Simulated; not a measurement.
# Mn4Ga8H4, LDA: a self-consistent calculation at fixed positions

Program: an electronic-structure code (development build), plane waves with its own PAW datasets. The cell is a known structure type with other elements put in, then strained and with its atoms displaced. It was generated, and needn't be a real material.

## Input

Lengths are in Å, energies in eV and positions fractional. Keys for the starting density, mixing and convergence are left out.

```yaml
crystal:
  lattice:
    - [5.981873, 0.012741, -0.07849]
    - [0.012676, 5.955101, -0.12672]
    - [-2.540727, -0.12127, 5.575441]
  atoms:
    - { symbol: Mn, position: [0.755871, 0.004893, 0.749259] }
    - { symbol: Mn, position: [0.241539, 0.525905, 0.736182] }
    - { symbol: Mn, position: [0.239635, 0.002868, 0.24947] }
    - { symbol: Mn, position: [0.768472, 0.471623, 0.251936] }
    - { symbol: Ga, position: [0.857236, 0.116, 0.114988] }
    - { symbol: Ga, position: [0.132682, 0.62879, 0.395997] }
    - { symbol: Ga, position: [0.128736, 0.888002, 0.864964] }
    - { symbol: Ga, position: [0.881123, 0.377117, 0.623767] }
    - { symbol: Ga, position: [0.38163, 0.12234, 0.638058] }
    - { symbol: Ga, position: [0.617552, 0.617461, 0.869219] }
    - { symbol: Ga, position: [0.626849, 0.866505, 0.377035] }
    - { symbol: Ga, position: [0.364788, 0.381039, 0.128912] }
    - { symbol: H, position: [0.290045, 0.027912, 0.738184] }
    - { symbol: H, position: [0.723894, 0.526107, 0.786766] }
    - { symbol: H, position: [0.697851, 0.972169, 0.261092] }
    - { symbol: H, position: [0.274014, 0.48119, 0.208722] }
kpoints:
  mp_grid: { grid: [4, 3, 3], shift: [0.0, 0.0, 0.0] }
magnetization:
  spin_polarized: false
scf:
  occupations: { method: gaussian, width: 0.0194 }
  lower_state_search: "off"
hamiltonian:
  pseudopotentials: { kind: paw }
  xc: lda
basis:
  ecutwfc: 420
```

## Result

- Free energy: -45055.8562 eV per cell, -2815.9910 eV per atom (its zero depends on the PAW datasets)
- Energy extrapolated to zero smearing: -45055.8535 eV per cell
- Valence electrons: 168
- k-points at the start of the run: 19
- Spin: not polarised

Electrons near each atom are the smooth valence density's integral over a sphere (radii in Å: Mn 1.40, Ga 1.40, H 0.66). The spheres may overlap, only waves up to 11 Å⁻¹ are summed, and the values aren't ionic charges.

| Atom | Electrons |
|---|---|
| Mn 1 | 15.33 |
| Mn 2 | 15.49 |
| Mn 3 | 15.08 |
| Mn 4 | 15.14 |
| Ga 5 | 12.58 |
| Ga 6 | 12.68 |
| Ga 7 | 12.54 |
| Ga 8 | 12.47 |
| Ga 9 | 12.97 |
| Ga 10 | 13.02 |
| Ga 11 | 12.89 |
| Ga 12 | 12.88 |
| H 13 | 1.04 |
| H 14 | 1.10 |
| H 15 | 0.98 |
| H 16 | 1.22 |

Long-wave Fourier components of the smooth valence density, as its integral over the cell times exp(-iG·r), in electrons:

| h k l | d, Å | Re | Im |
|---|---|---|---|
| 0 1 0 | 5.951 | 0.55 | -0.25 |
| 0 0 1 | 5.538 | -2.06 | 2.90 |
| 1 0 0 | 5.410 | 1.51 | -0.56 |
| 1 0 -1 | 5.111 | -2.53 | 2.03 |
| 0 1 -1 | 4.142 | 5.75 | -3.40 |
| 1 -1 0 | 4.031 | -4.73 | 1.90 |
| 1 1 0 | 3.976 | 3.54 | 0.47 |
| 0 1 1 | 3.972 | -0.71 | -1.94 |
| 1 1 -1 | 3.928 | 43.8 | -2.18 |
| 1 -1 -1 | 3.829 | 43.4 | 0.45 |
| 1 0 1 | 3.240 | -0.18 | 1.21 |
| 1 0 -2 | 3.048 | 3.35 | 1.73 |
| 2 0 -1 | 2.984 | -3.10 | -1.76 |
| 0 2 0 | 2.976 | 46.5 | -0.92 |

This state isn't known to be the ground state.
